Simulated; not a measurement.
# Sn2Mn2S2, r2SCAN: a self-consistent calculation at fixed positions

Program: an electronic-structure code (development build), plane waves with its own PAW datasets. The cell is a known structure type with other elements put in, at an estimated volume. It was generated, and needn't be a real material.

## Input

Lengths are in Å, energies in eV and positions fractional. Keys for the starting density, mixing and convergence are left out.

```yaml
crystal:
  lattice:
    - [3.7043085, 0.0, 0.0]
    - [0.0, 3.7043085, 0.0]
    - [0.0, 0.0, 8.20899502]
  atoms:
    - { symbol: Sn, position: [0.0, 0.0, 0.0] }
    - { symbol: Sn, position: [0.5, 0.5, 0.0] }
    - { symbol: Mn, position: [0.0, 0.5, 0.277] }
    - { symbol: Mn, position: [0.5, 0.0, 0.723] }
    - { symbol: S, position: [0.0, 0.5, 0.622] }
    - { symbol: S, position: [0.5, 0.0, 0.378] }
kpoints:
  mp_grid: { grid: [5, 5, 3], shift: [0.0, 0.0, 0.0] }
magnetization:
  spin_polarized: false
scf:
  occupations: { method: tetrahedron }
  lower_state_search: "off"
hamiltonian:
  pseudopotentials: { kind: paw }
  xc: r2scan
total_charge: 2
basis:
  ecutwfc: 500
```

## Result

- Free energy: -21713.1010 eV per cell, -3618.8502 eV per atom (its zero depends on the PAW datasets)
- Valence electrons: 68
- k-points at the start of the run: 12
- Spin: not polarised

Electrons near each atom are the smooth valence density's integral over a sphere (radii in Å: Sn 1.40, Mn 1.40, S 1.32). The spheres may overlap, only waves up to 11 Å⁻¹ are summed, and the values aren't ionic charges.

| Atom | Electrons |
|---|---|
| Sn 1 | 12.42 |
| Sn 2 | 12.42 |
| Mn 3 | 13.77 |
| Mn 4 | 13.77 |
| S 5 | 4.87 |
| S 6 | 4.87 |

Long-wave Fourier components of the smooth valence density, as its integral over the cell times exp(-iG·r), in electrons:

| h k l | d, Å | Re | Im |
|---|---|---|---|
| 0 0 1 | 8.209 | 13.0 | 0.00 |
| 0 0 2 | 4.104 | -2.20 | 0.00 |
| 0 1 1 | 3.377 | 0.00 | 17.5 |
| 0 1 -1 | 3.377 | 0.00 | -17.5 |
| 1 0 1 | 3.377 | 0.00 | -17.5 |
| 1 0 -1 | 3.377 | 0.00 | 17.5 |
| 0 1 2 | 2.750 | 0.00 | -2.08 |
| 0 1 -2 | 2.750 | 0.00 | 2.08 |
| 1 0 2 | 2.750 | 0.00 | 2.08 |
| 1 0 -2 | 2.750 | 0.00 | -2.08 |
| 0 0 3 | 2.736 | 27.1 | 0.00 |
| 1 1 0 | 2.619 | -8.15 | 0.00 |
| 1 -1 0 | 2.619 | -8.15 | 0.00 |
| 1 1 1 | 2.495 | 19.0 | 0.00 |

This state isn't known to be the ground state.
